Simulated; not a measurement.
# Pd2Sc2, PBE: a self-consistent calculation at fixed positions

Program: an electronic-structure code (development build), plane waves with its own PAW datasets. The cell matches entry 1523179 of the Crystallography Open Database, at 0.987 times its volume per atom.

## Input

Lengths are in Å, energies in eV and positions fractional. Keys for the starting density, mixing and convergence are left out.

```yaml
crystal:
  lattice:
    - [6.53673532, 0.0, 0.0]
    - [0.0, 3.26836766, 0.0]
    - [0.0, 0.0, 3.26836766]
  atoms:
    - { symbol: Pd, position: [0.0, 0.0, 0.0] }
    - { symbol: Pd, position: [0.5, 0.0, 0.0] }
    - { symbol: Sc, position: [0.25, 0.5, 0.5] }
    - { symbol: Sc, position: [0.75, 0.5, 0.5] }
kpoints:
  mp_grid: { grid: [3, 6, 6], shift: [0.5, 0.0, 0.0] }
magnetization:
  spin_polarized: false
scf:
  occupations: { method: fermi_dirac, width: 0.0233 }
hamiltonian:
  pseudopotentials: { kind: paw }
  xc: pbe
basis:
  ecutwfc: 420
```

## Result

- Free energy: -18220.8907 eV per cell, -4555.2227 eV per atom (its zero depends on the PAW datasets)
- Energy extrapolated to zero smearing: -18220.8871 eV per cell
- Valence electrons: 58
- k-points at the start of the run: 20
- Spin: not polarised

Electrons near each atom are the smooth valence density's integral over a sphere (radii in Å: Pd 1.40, Sc 1.40). The spheres may overlap, only waves up to 11 Å⁻¹ are summed, and the values aren't ionic charges.

| Atom | Electrons |
|---|---|
| Pd 1 | 17.40 |
| Pd 2 | 17.40 |
| Sc 3 | 9.63 |
| Sc 4 | 9.63 |

Long-wave Fourier components of the smooth valence density, as its integral over the cell times exp(-iG·r), in electrons:

| h k l | d, Å | Re | Im |
|---|---|---|---|
| 0 0 1 | 3.268 | 11.4 | 0.00 |
| 0 1 0 | 3.268 | 11.4 | 0.00 |
| 2 0 0 | 3.268 | 11.4 | 0.00 |
| 0 1 1 | 2.311 | 27.6 | 0.00 |
| 0 1 -1 | 2.311 | 27.6 | 0.00 |
| 2 0 1 | 2.311 | 27.6 | 0.00 |
| 2 0 -1 | 2.311 | 27.6 | 0.00 |
| 2 1 0 | 2.311 | 27.6 | 0.00 |
| 2 -1 0 | 2.311 | 27.6 | 0.00 |
| 2 1 1 | 1.887 | 5.78 | 0.00 |
| 2 1 -1 | 1.887 | 5.78 | 0.00 |
| 2 -1 1 | 1.887 | 5.78 | 0.00 |
| 2 -1 -1 | 1.887 | 5.78 | 0.00 |
| 0 0 2 | 1.634 | 16.0 | 0.00 |

This state isn't known to be the ground state.
